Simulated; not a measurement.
# Zn4V2P4, r2SCAN: a self-consistent calculation at fixed positions

Program: an electronic-structure code (development build), plane waves with its own PAW datasets. The cell is a known structure type with other elements put in, at an estimated volume. It was generated, and needn't be a real material.

## Input

Lengths are in Å, energies in eV and positions fractional. Keys for the starting density, mixing and convergence are left out.

```yaml
crystal:
  lattice:
    - [3.307768, 0.0, 0.0]
    - [1.653884, -5.380049, 0.0]
    - [0.0, 0.0, -8.111798]
  atoms:
    - { symbol: Zn, position: [0.142, 0.716, 0.931] }
    - { symbol: Zn, position: [0.858, 0.284, 0.431] }
    - { symbol: Zn, position: [0.858, 0.284, 0.069] }
    - { symbol: Zn, position: [0.142, 0.716, 0.569] }
    - { symbol: V, position: [0.406, 0.188, 0.75] }
    - { symbol: V, position: [0.594, 0.812, 0.25] }
    - { symbol: P, position: [0.755, 0.49, 0.75] }
    - { symbol: P, position: [0.245, 0.51, 0.25] }
    - { symbol: P, position: [0.5, 0.0, 0.0] }
    - { symbol: P, position: [0.5, 0.0, 0.5] }
kpoints:
  mp_grid: { grid: [6, 4, 3], shift: [0.0, 0.5, 0.5] }
magnetization:
  spin_polarized: false
scf:
  occupations: { method: fermi_dirac, width: 0.0658 }
  lower_state_search: "off"
hamiltonian:
  pseudopotentials: { kind: paw }
  xc: r2scan
basis:
  ecutwfc: 500
```

## Result

- Free energy: -22172.7771 eV per cell, -2217.2777 eV per atom (its zero depends on the PAW datasets)
- Energy extrapolated to zero smearing: -22172.7331 eV per cell
- Valence electrons: 94
- k-points at the start of the run: 24
- Spin: not polarised

Electrons near each atom are the smooth valence density's integral over a sphere (radii in Å: Zn 1.40, V 1.40, P 1.39). The spheres may overlap, only waves up to 11 Å⁻¹ are summed, and the values aren't ionic charges.

| Atom | Electrons |
|---|---|
| Zn 1 | 11.51 |
| Zn 2 | 11.51 |
| Zn 3 | 11.51 |
| Zn 4 | 11.51 |
| V 5 | 12.53 |
| V 6 | 12.53 |
| P 7 | 4.92 |
| P 8 | 4.92 |
| P 9 | 5.17 |
| P 10 | 5.17 |

Long-wave Fourier components of the smooth valence density, as its integral over the cell times exp(-iG·r), in electrons:

| h k l | d, Å | Re | Im |
|---|---|---|---|
| 0 1 0 | 5.380 | -0.41 | 0.00 |
| 0 1 1 | 4.484 | 3.29 | 0.00 |
| 0 1 -1 | 4.484 | -3.29 | 0.00 |
| 0 0 2 | 4.056 | 5.05 | 0.00 |
| 0 1 2 | 3.239 | -2.92 | 0.00 |
| 0 1 -2 | 3.239 | -2.92 | 0.00 |
| 1 0 0 | 3.162 | 3.41 | 0.00 |
| 1 1 0 | 3.162 | 3.41 | 0.00 |
| 1 0 1 | 2.946 | 16.6 | 0.00 |
| 1 0 -1 | 2.946 | -16.6 | 0.00 |
| 1 1 1 | 2.946 | -16.6 | 0.00 |
| 1 1 -1 | 2.946 | 16.6 | 0.00 |
| 0 2 0 | 2.690 | -34.3 | 0.00 |
| 0 2 1 | 2.553 | 15.2 | 0.00 |

This state isn't known to be the ground state.
